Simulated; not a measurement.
# CeTe, PBE: a self-consistent calculation at fixed positions

Program: an electronic-structure code (development build), plane waves with its own PAW datasets. The cell matches entry 9008617 of the Crystallography Open Database, at 0.984 times its volume per atom.

## Input

Lengths are in Å, energies in eV and positions fractional. Keys for the starting density, mixing and convergence are left out.

```yaml
crystal:
  lattice:
    - [0.0, 3.156252, 3.156252]
    - [3.156252, 0.0, 3.156252]
    - [3.156252, 3.156252, 0.0]
  atoms:
    - { symbol: Ce, position: [0.0, 0.0, 0.0] }
    - { symbol: Te, position: [0.5, 0.5, 0.5] }
kpoints:
  mp_grid: { grid: [5, 5, 5], shift: [0.0, 0.0, 0.0] }
magnetization:
  spin_polarized: false
scf:
  occupations: { method: fermi_dirac }
  lower_state_search: "off"
hamiltonian:
  pseudopotentials: { kind: paw }
  xc: pbe
basis:
  ecutwfc: 420
```

## Result

- Free energy: -13558.3804 eV per cell, -6779.1902 eV per atom (its zero depends on the PAW datasets)
- Energy extrapolated to zero smearing: -13558.2506 eV per cell
- Valence electrons: 28
- k-points at the start of the run: 10
- Spin: not polarised

Electrons near each atom are the smooth valence density's integral over a sphere (radii in Å: Ce 1.40, Te 1.40). The spheres may overlap, only waves up to 11 Å⁻¹ are summed, and the values aren't ionic charges.

| Atom | Electrons |
|---|---|
| Ce 1 | 9.34 |
| Te 2 | 14.27 |

Long-wave Fourier components of the smooth valence density, as its integral over the cell times exp(-iG·r), in electrons:

| h k l | d, Å | Re | Im |
|---|---|---|---|
| 0 0 1 | 3.644 | -4.90 | 0.00 |
| 0 1 0 | 3.644 | -4.90 | 0.00 |
| 1 0 0 | 3.644 | -4.90 | 0.00 |
| 1 1 1 | 3.644 | -4.90 | 0.00 |
| 0 1 1 | 3.156 | 14.7 | 0.00 |
| 1 0 1 | 3.156 | 14.7 | 0.00 |
| 1 1 0 | 3.156 | 14.7 | 0.00 |
| 0 1 -1 | 2.232 | 9.24 | 0.00 |
| 1 0 -1 | 2.232 | 9.24 | 0.00 |
| 1 1 2 | 2.232 | 9.24 | 0.00 |
| 1 2 1 | 2.232 | 9.24 | 0.00 |
| 1 -1 0 | 2.232 | 9.24 | 0.00 |
| 2 1 1 | 2.232 | 9.24 | 0.00 |
| 0 1 2 | 1.903 | -4.28 | 0.00 |

This state isn't known to be the ground state.
